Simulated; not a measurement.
# Ba2B4O10Cu, RPBE: a self-consistent calculation at fixed positions

Program: an electronic-structure code (development build), plane waves with its own PAW datasets. The cell is a crystal's, with a point defect. It was generated, and needn't be a real material.

## Input

Lengths are in Å, energies in eV and positions fractional. Keys for the starting density, mixing and convergence are left out.

```yaml
crystal:
  lattice:
    - [3.39513, 4.761698, 0.070524]
    - [3.081305, -4.539641, 0.09175]
    - [0.650746, 0.047375, -7.586018]
  atoms:
    - { symbol: Ba, position: [0.007763, 0.00718, 0.986718] }
    - { symbol: Ba, position: [0.002885, 0.007298, 0.505775] }
    - { symbol: B, position: [0.493593, 0.863479, 0.317166] }
    - { symbol: B, position: [0.494637, 0.882281, 0.792859] }
    - { symbol: B, position: [0.138261, 0.530311, 0.197652] }
    - { symbol: B, position: [0.124132, 0.504313, 0.707761] }
    - { symbol: O, position: [0.22518, 0.759656, 0.250221] }
    - { symbol: O, position: [0.247565, 0.746072, 0.753193] }
    - { symbol: O, position: [0.537586, 0.080079, 0.391985] }
    - { symbol: O, position: [0.546852, 0.096817, 0.891734] }
    - { symbol: O, position: [0.910202, 0.461128, 0.124881] }
    - { symbol: O, position: [0.934115, 0.462948, 0.622003] }
    - { symbol: O, position: [0.670683, 0.761409, 0.273572] }
    - { symbol: O, position: [0.667742, 0.771717, 0.762541] }
    - { symbol: O, position: [0.236698, 0.350259, 0.227075] }
    - { symbol: O, position: [0.253662, 0.338052, 0.730634] }
    - { symbol: Cu, position: [0.595716, 0.399409, 0.261312] }
kpoints:
  mp_grid: { grid: [4, 4, 3], shift: [0.0, 0.0, 0.5] }
magnetization:
  spin_polarized: false
scf:
  occupations: { method: fermi_dirac }
  lower_state_search: "off"
hamiltonian:
  pseudopotentials: { kind: paw }
  xc: rpbe
basis:
  ecutwfc: 420
```

## Result

- Free energy: -24877.8488 eV per cell, -1463.4029 eV per atom (its zero depends on the PAW datasets)
- Energy extrapolated to zero smearing: -24877.6937 eV per cell
- Valence electrons: 111
- k-points at the start of the run: 26
- Spin: not polarised

Electrons near each atom are the smooth valence density's integral over a sphere (radii in Å: Ba 1.40, B 1.15, O 0.95, Cu 1.40). The spheres may overlap, only waves up to 11 Å⁻¹ are summed, and the values aren't ionic charges.

| Atom | Electrons |
|---|---|
| Ba 1 | 7.39 |
| Ba 2 | 7.39 |
| B 3 | 5.16 |
| B 4 | 5.24 |
| B 5 | 6.06 |
| B 6 | 6.07 |
| O 7 | 6.04 |
| O 8 | 6.07 |
| O 9 | 5.94 |
| O 10 | 5.70 |
| O 11 | 5.80 |
| O 12 | 5.86 |
| O 13 | 5.86 |
| O 14 | 5.76 |
| O 15 | 5.89 |
| O 16 | 5.75 |
| Cu 17 | 18.88 |

Long-wave Fourier components of the smooth valence density, as its integral over the cell times exp(-iG·r), in electrons:

| h k l | d, Å | Re | Im |
|---|---|---|---|
| 0 0 1 | 7.600 | -1.74 | -16.6 |
| 1 0 0 | 5.476 | -6.87 | 1.74 |
| 0 1 0 | 5.141 | -8.05 | -3.00 |
| 1 -1 0 | 4.643 | -1.95 | -4.92 |
| 1 0 1 | 4.564 | 10.8 | 12.3 |
| 0 1 1 | 4.347 | -8.27 | 13.8 |
| 1 0 -1 | 4.331 | -8.37 | -13.6 |
| 0 1 -1 | 4.174 | 9.11 | -13.9 |
| 1 -1 1 | 3.975 | -16.6 | -4.46 |
| 1 -1 -1 | 3.949 | 15.6 | 4.62 |
| 0 0 2 | 3.800 | -38.5 | 2.42 |
| 1 1 0 | 3.228 | -1.28 | 2.58 |
| 1 0 2 | 3.206 | 17.6 | -18.1 |
| 0 1 2 | 3.122 | 23.7 | 14.2 |

This state isn't known to be the ground state.
